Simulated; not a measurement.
# Nb2As2Se2, RPBE +U with spin-orbit coupling: a self-consistent calculation at fixed positions

Program: an electronic-structure code (development build), plane waves with its own PAW datasets. The cell is a known structure type with other elements put in, then strained and with its atoms displaced. It was generated, and needn't be a real material.

## Input

Lengths are in Å, energies in eV and positions fractional. Keys for the starting density, mixing and convergence are left out.

```yaml
crystal:
  lattice:
    - [-0.08337, 0.008966, 4.904929]
    - [3.49345, -0.009836, -0.059869]
    - [1.770894, 6.198491, -2.470934]
  atoms:
    - { symbol: Nb, position: [0.672849, 0.828017, 0.264912] }
    - { symbol: Nb, position: [0.386543, 0.209891, 0.754688] }
    - { symbol: As, position: [0.221578, 0.531786, 0.002459] }
    - { symbol: As, position: [0.762802, 0.465925, 0.025435] }
    - { symbol: Se, position: [0.188205, 0.824577, 0.412399] }
    - { symbol: Se, position: [0.744318, 0.193332, 0.587788] }
kpoints:
  mp_grid: { grid: [4, 5, 3], shift: [0.0, 0.0, 0.0] }
magnetization:
  noncollinear: true
  spin_orbit: true
scf:
  occupations: { method: fermi_dirac }
hamiltonian:
  pseudopotentials: { kind: paw_fr }
  xc: rpbe
  hubbard:
    projectors: all-electron-ortho-atomic
    sites: [{ species: Nb, l: d, u_eff: 7.41 }]
basis:
  ecutwfc: 420
```

## Result

- Free energy: -29779.1348 eV per cell, -4963.1891 eV per atom (its zero depends on the PAW datasets)
- Energy extrapolated to zero smearing: -29779.1162 eV per cell
- Valence electrons: 88
- k-points at the start of the run: 31
- Spin: spinor wavefunctions, with every site's spin moment under 0.01 μB

Electrons near each atom are the smooth valence density's integral over a sphere (radii in Å: Nb 1.40, As 1.40, Se 1.40). The spheres may overlap, only waves up to 11 Å⁻¹ are summed, and the values aren't ionic charges.

| Atom | Electrons |
|---|---|
| Nb 1 | 11.58 |
| Nb 2 | 11.45 |
| As 3 | 14.36 |
| As 4 | 14.67 |
| Se 5 | 15.36 |
| Se 6 | 15.31 |

Eigenvalues of the Hubbard occupation matrices (spin and orbital together):

- Nb 1 4d: 0.17 0.17 0.28 0.28 0.40 0.40 0.47 0.47 0.80 0.80
- Nb 2 4d: 0.16 0.16 0.26 0.26 0.35 0.35 0.49 0.49 0.82 0.82

Long-wave Fourier components of the smooth valence density, as its integral over the cell times exp(-iG·r), in electrons:

| h k l | d, Å | Re | Im |
|---|---|---|---|
| 0 0 1 | 6.208 | 1.39 | -2.30 |
| 1 0 0 | 4.566 | -3.88 | 3.36 |
| 1 0 -1 | 4.555 | -3.50 | 4.06 |
| 0 1 0 | 3.366 | -6.38 | -1.32 |
| 0 1 1 | 3.357 | -4.23 | -1.02 |
| 1 0 1 | 3.168 | 0.53 | -6.11 |
| 1 0 -2 | 3.157 | -8.48 | -4.52 |
| 0 0 2 | 3.104 | 16.2 | -1.85 |
| 1 -1 -1 | 2.891 | 4.01 | 5.10 |
| 1 1 0 | 2.800 | 10.2 | 6.87 |
| 0 1 -1 | 2.676 | -45.4 | -0.13 |
| 0 1 2 | 2.662 | -35.6 | 4.93 |
| 1 -1 0 | 2.628 | -16.1 | -5.07 |
| 1 -1 -2 | 2.614 | -25.2 | -5.70 |

A later search on this cell and these settings reached a lower state, so the state above isn't the ground state.
